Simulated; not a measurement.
# As8Pr4Ag4, r2SCAN: a self-consistent calculation at fixed positions

Program: an electronic-structure code (development build), plane waves with its own PAW datasets. The cell is strained, with displaced atoms. It was generated, and needn't be a real material.

## Input

Lengths are in Å, energies in eV and positions fractional. Keys for the starting density, mixing and convergence are left out.

```yaml
crystal:
  lattice:
    - [20.411942, -0.245415, -0.08526]
    - [-0.046777, 3.876281, -0.10832]
    - [-0.0165, -0.109979, 3.928618]
  atoms:
    - { symbol: As, position: [0.009135, 0.18445, 0.203789] }
    - { symbol: As, position: [0.493279, 0.731674, 0.702392] }
    - { symbol: As, position: [0.51113, 0.181651, 0.301443] }
    - { symbol: As, position: [0.998327, 0.662292, 0.764283] }
    - { symbol: Pr, position: [0.122142, 0.279844, 0.7257] }
    - { symbol: Pr, position: [0.373345, 0.714156, 0.168838] }
    - { symbol: Pr, position: [0.606037, 0.174391, 0.796816] }
    - { symbol: Pr, position: [0.885039, 0.79249, 0.33088] }
    - { symbol: Ag, position: [0.256002, 0.310058, 0.219485] }
    - { symbol: Ag, position: [0.236308, 0.789485, 0.705536] }
    - { symbol: Ag, position: [0.745351, 0.285545, 0.25714] }
    - { symbol: Ag, position: [0.743845, 0.830007, 0.732694] }
    - { symbol: As, position: [0.346874, 0.244898, 0.747093] }
    - { symbol: As, position: [0.153776, 0.728663, 0.224215] }
    - { symbol: As, position: [0.846403, 0.209165, 0.798683] }
    - { symbol: As, position: [0.660486, 0.848882, 0.224505] }
kpoints:
  mp_grid: { grid: [1, 5, 5], shift: [0.0, 0.5, 0.0] }
magnetization:
  spin_polarized: false
scf:
  occupations: { method: fermi_dirac }
  lower_state_search: standard
hamiltonian:
  pseudopotentials: { kind: paw }
  xc: r2scan
basis:
  ecutwfc: 500
```

## Result

- Free energy: -97130.3178 eV per cell, -6070.6449 eV per atom (its zero depends on the PAW datasets)
- Energy extrapolated to zero smearing: -97129.7049 eV per cell
- Valence electrons: 248
- k-points at the start of the run: 13
- Spin: not polarised

Electrons near each atom are the smooth valence density's integral over a sphere (radii in Å: As 1.40, Pr 1.40, Ag 1.40). The spheres may overlap, only waves up to 11 Å⁻¹ are summed, and the values aren't ionic charges.

| Atom | Electrons |
|---|---|
| As 1 | 14.11 |
| As 2 | 14.18 |
| As 3 | 14.26 |
| As 4 | 14.12 |
| Pr 5 | 10.63 |
| Pr 6 | 10.67 |
| Pr 7 | 10.75 |
| Pr 8 | 10.58 |
| Ag 9 | 18.32 |
| Ag 10 | 18.35 |
| Ag 11 | 18.33 |
| Ag 12 | 18.36 |
| As 13 | 14.49 |
| As 14 | 14.47 |
| As 15 | 14.42 |
| As 16 | 14.63 |

Long-wave Fourier components of the smooth valence density, as the integral over the cell of the density times exp(-iG·r), in electrons:

| h k l | d, Å | Re | Im |
|---|---|---|---|
| 1 0 0 | 20.407 | -0.06 | -1.50 |
| 2 0 0 | 10.203 | -32.1 | -5.58 |
| 3 0 0 | 6.802 | 0.62 | 0.19 |
| 4 0 0 | 5.102 | 40.4 | 2.29 |
| 5 0 0 | 4.081 | -3.49 | 6.62 |
| 0 0 1 | 3.924 | 1.92 | 1.53 |
| 0 1 0 | 3.871 | 15.1 | -2.09 |
| 1 0 -1 | 3.860 | 4.03 | -1.74 |
| 1 0 1 | 3.847 | 6.57 | -0.57 |
| 1 -1 0 | 3.820 | -11.8 | 18.5 |
| 1 1 0 | 3.786 | -5.48 | 22.3 |
| 2 0 -1 | 3.674 | 13.6 | -3.81 |
| 2 0 1 | 3.651 | -17.5 | 3.12 |
| 2 -1 0 | 3.649 | -15.0 | -6.02 |

This state isn't known to be the ground state. Spin polarisation was switched off, and a magnetic state may lie much lower.
